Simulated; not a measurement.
# Si4Gd3Co2, r2SCAN: a self-consistent calculation at fixed positions

Program: an electronic-structure code (development build), plane waves with its own PAW datasets. The cell is a crystal's, with a point defect. It was generated, and needn't be a real material.

## Input

Lengths are in Å, energies in eV and positions fractional. Keys for the starting density, mixing and convergence are left out.

```yaml
crystal:
  lattice:
    - [-0.010869, 4.057979, -0.029987]
    - [5.170891, -2.04278, 0.006045]
    - [-0.361942, 2.09342, -8.767988]
  atoms:
    - { symbol: Si, position: [0.318995, 0.24531, 0.565075] }
    - { symbol: Si, position: [0.661237, 0.741401, 0.435988] }
    - { symbol: Gd, position: [0.212174, 0.286862, 0.889051] }
    - { symbol: Gd, position: [0.837218, 0.731891, 0.106065] }
    - { symbol: Gd, position: [0.021266, 0.334782, 0.317219] }
    - { symbol: Co, position: [0.284578, 0.920831, 0.388101] }
    - { symbol: Co, position: [0.72188, 0.057859, 0.621994] }
    - { symbol: Si, position: [0.502238, 0.868728, 0.865118] }
    - { symbol: Si, position: [0.50885, 0.120557, 0.123763] }
kpoints:
  mp_grid: { grid: [5, 4, 2], shift: [0.0, 0.5, 0.0] }
magnetization:
  spin_polarized: false
scf:
  occupations: { method: fermi_dirac }
  lower_state_search: standard
hamiltonian:
  pseudopotentials: { kind: paw }
  xc: r2scan
basis:
  ecutwfc: 500
```

## Result

- Free energy: -40836.8667 eV per cell, -4537.4296 eV per atom (its zero depends on the PAW datasets)
- Energy extrapolated to zero smearing: -40836.6319 eV per cell
- Valence electrons: 104
- k-points at the start of the run: 20
- Spin: not polarised

Electrons near each atom are the smooth valence density's integral over a sphere (radii in Å: Si 1.40, Gd 1.40, Co 1.39). The spheres may overlap, only waves up to 11 Å⁻¹ are summed, and the values aren't ionic charges.

| Atom | Electrons |
|---|---|
| Si 1 | 3.57 |
| Si 2 | 3.57 |
| Gd 3 | 15.91 |
| Gd 4 | 15.97 |
| Gd 5 | 15.95 |
| Co 6 | 16.98 |
| Co 7 | 16.88 |
| Si 8 | 3.31 |
| Si 9 | 3.55 |

Long-wave Fourier components of the smooth valence density, as its integral over the cell times exp(-iG·r), in electrons:

| h k l | d, Å | Re | Im |
|---|---|---|---|
| 0 0 1 | 8.753 | -6.88 | -13.8 |
| 0 1 0 | 5.162 | 19.1 | -10.2 |
| 0 1 -1 | 4.524 | -32.0 | -2.84 |
| 0 0 2 | 4.376 | 2.27 | 9.96 |
| 0 1 1 | 4.372 | -4.47 | 10.1 |
| 1 -1 1 | 3.719 | 11.5 | -0.47 |
| 1 0 0 | 3.686 | 11.0 | -3.01 |
| 1 0 1 | 3.685 | 1.03 | -12.4 |
| 1 -1 0 | 3.676 | 0.14 | 10.9 |
| 0 1 -2 | 3.404 | -8.90 | 14.9 |
| 0 1 2 | 3.276 | 19.4 | 1.29 |
| 1 -1 2 | 3.215 | 5.53 | -12.3 |
| 1 0 -1 | 3.168 | 9.83 | 11.8 |
| 1 0 2 | 3.166 | 37.9 | 4.04 |

This state isn't known to be the ground state.
